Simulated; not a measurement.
# Tl2F6KMo, PBE: a self-consistent calculation at fixed positions

Program: an electronic-structure code (development build), plane waves with its own PAW datasets. The cell is a known structure type with other elements put in, at an estimated volume. It was generated, and needn't be a real material.

## Input

Lengths are in Å, energies in eV and positions fractional. Keys for the starting density, mixing and convergence are left out.

```yaml
crystal:
  lattice:
    - [0.0, 4.450682, 4.450682]
    - [4.450682, 0.0, 4.450682]
    - [4.450682, 4.450682, 0.0]
  atoms:
    - { symbol: Tl, position: [0.25, 0.25, 0.25] }
    - { symbol: Tl, position: [0.75, 0.75, 0.75] }
    - { symbol: F, position: [0.765, 0.235, 0.235] }
    - { symbol: F, position: [0.235, 0.765, 0.235] }
    - { symbol: F, position: [0.235, 0.765, 0.765] }
    - { symbol: F, position: [0.765, 0.235, 0.765] }
    - { symbol: F, position: [0.235, 0.235, 0.765] }
    - { symbol: F, position: [0.765, 0.765, 0.235] }
    - { symbol: K, position: [0.5, 0.5, 0.5] }
    - { symbol: Mo, position: [0.0, 0.0, 0.0] }
kpoints:
  mp_grid: { grid: [4, 4, 4], shift: [0.0, 0.0, 0.0] }
magnetization:
  spin_polarized: false
scf:
  occupations: { method: fermi_dirac, width: 0.018 }
  lower_state_search: "off"
hamiltonian:
  pseudopotentials: { kind: paw }
  xc: pbe
basis:
  ecutwfc: 420
```

## Result

- Free energy: -34235.5935 eV per cell, -3423.5594 eV per atom (its zero depends on the PAW datasets)
- Energy extrapolated to zero smearing: -34235.5685 eV per cell
- Valence electrons: 91
- k-points at the start of the run: 8
- Spin: not polarised

Electrons near each atom are the smooth valence density's integral over a sphere (radii in Å: Tl 1.40, F 0.96, K 1.40, Mo 1.40). The spheres may overlap, only waves up to 11 Å⁻¹ are summed, and the values aren't ionic charges.

| Atom | Electrons |
|---|---|
| Tl 1 | 11.08 |
| Tl 2 | 11.08 |
| F 3 | 6.69 |
| F 4 | 6.69 |
| F 5 | 6.69 |
| F 6 | 6.69 |
| F 7 | 6.69 |
| F 8 | 6.69 |
| K 9 | 8.07 |
| Mo 10 | 12.63 |

Long-wave Fourier components of the smooth valence density, as its integral over the cell times exp(-iG·r), in electrons:

| h k l | d, Å | Re | Im |
|---|---|---|---|
| 0 0 1 | 5.139 | 7.50 | 0.00 |
| 0 1 0 | 5.139 | 7.50 | 0.00 |
| 1 0 0 | 5.139 | 7.50 | 0.00 |
| 1 1 1 | 5.139 | 7.50 | 0.00 |
| 0 1 1 | 4.451 | 11.1 | 0.00 |
| 1 0 1 | 4.451 | 11.1 | 0.00 |
| 1 1 0 | 4.451 | 11.1 | 0.00 |
| 0 1 -1 | 3.147 | 16.9 | 0.00 |
| 1 0 -1 | 3.147 | 16.9 | 0.00 |
| 1 1 2 | 3.147 | 16.9 | 0.00 |
| 1 2 1 | 3.147 | 16.9 | 0.00 |
| 1 -1 0 | 3.147 | 16.9 | 0.00 |
| 2 1 1 | 3.147 | 16.9 | 0.00 |
| 0 1 2 | 2.684 | 1.29 | 0.00 |

This state isn't known to be the ground state.
